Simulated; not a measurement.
# ZrK2B2O5, LDA: a self-consistent calculation at fixed positions

Program: an electronic-structure code (development build), plane waves with its own PAW datasets. The cell is a crystal's, with a point defect. It was generated, and needn't be a real material.

## Input

Lengths are in Å, energies in eV and positions fractional. Keys for the starting density, mixing and convergence are left out.

```yaml
crystal:
  lattice:
    - [2.652127, 4.604143, 0.029378]
    - [-2.624543, 4.588218, 0.007163]
    - [0.01536, -3.040802, 5.832072]
  atoms:
    - { symbol: Zr, position: [0.000453, 0.985488, 0.997022] }
    - { symbol: K, position: [0.199494, 0.217774, 0.61108] }
    - { symbol: K, position: [0.806377, 0.776546, 0.361523] }
    - { symbol: B, position: [0.404301, 0.405193, 0.214547] }
    - { symbol: B, position: [0.589223, 0.572398, 0.777602] }
    - { symbol: O, position: [0.692715, 0.28385, 0.213632] }
    - { symbol: O, position: [0.25381, 0.692481, 0.204752] }
    - { symbol: O, position: [0.288128, 0.738456, 0.791581] }
    - { symbol: O, position: [0.737463, 0.752388, 0.794789] }
    - { symbol: O, position: [0.739829, 0.281567, 0.792702] }
kpoints:
  mp_grid: { grid: [4, 4, 3], shift: [0.0, 0.0, 0.5] }
magnetization:
  spin_polarized: false
scf:
  occupations: { method: fermi_dirac, width: 0.0559 }
  lower_state_search: "off"
hamiltonian:
  pseudopotentials: { kind: paw }
  xc: lda
basis:
  ecutwfc: 420
```

## Result

- Free energy: -10155.9020 eV per cell, -1015.5902 eV per atom (its zero depends on the PAW datasets)
- Energy extrapolated to zero smearing: -10155.9020 eV per cell
- Valence electrons: 66
- k-points at the start of the run: 26
- Spin: not polarised

Electrons near each atom are the smooth valence density's integral over a sphere (radii in Å: Zr 1.40, K 1.40, B 1.15, O 0.95). The spheres may overlap, only waves up to 11 Å⁻¹ are summed, and the values aren't ionic charges.

| Atom | Electrons |
|---|---|
| Zr 1 | 10.36 |
| K 2 | 7.87 |
| K 3 | 7.87 |
| B 4 | 4.70 |
| B 5 | 4.95 |
| O 6 | 5.88 |
| O 7 | 5.90 |
| O 8 | 5.86 |
| O 9 | 5.79 |
| O 10 | 5.89 |

Long-wave Fourier components of the smooth valence density, as its integral over the cell times exp(-iG·r), in electrons:

| h k l | d, Å | Re | Im |
|---|---|---|---|
| 0 0 1 | 5.844 | 7.32 | 4.53 |
| 1 0 0 | 4.451 | 5.34 | 4.77 |
| 1 1 -1 | 4.437 | 8.11 | 5.03 |
| 0 1 0 | 4.414 | 2.93 | 5.53 |
| 1 1 0 | 4.084 | 13.2 | 1.60 |
| 0 1 -1 | 4.054 | 2.84 | 1.28 |
| 1 0 -1 | 4.046 | 2.20 | 2.02 |
| 1 0 1 | 3.187 | 3.17 | 1.42 |
| 1 1 -2 | 3.159 | -4.35 | 0.95 |
| 0 1 1 | 3.156 | 4.40 | 4.05 |
| 0 0 2 | 2.922 | -15.7 | 2.62 |
| 1 1 1 | 2.798 | 23.1 | -2.11 |
| 0 1 -2 | 2.785 | 21.5 | -4.94 |
| 1 0 -2 | 2.771 | 21.8 | -5.37 |

This state isn't known to be the ground state.
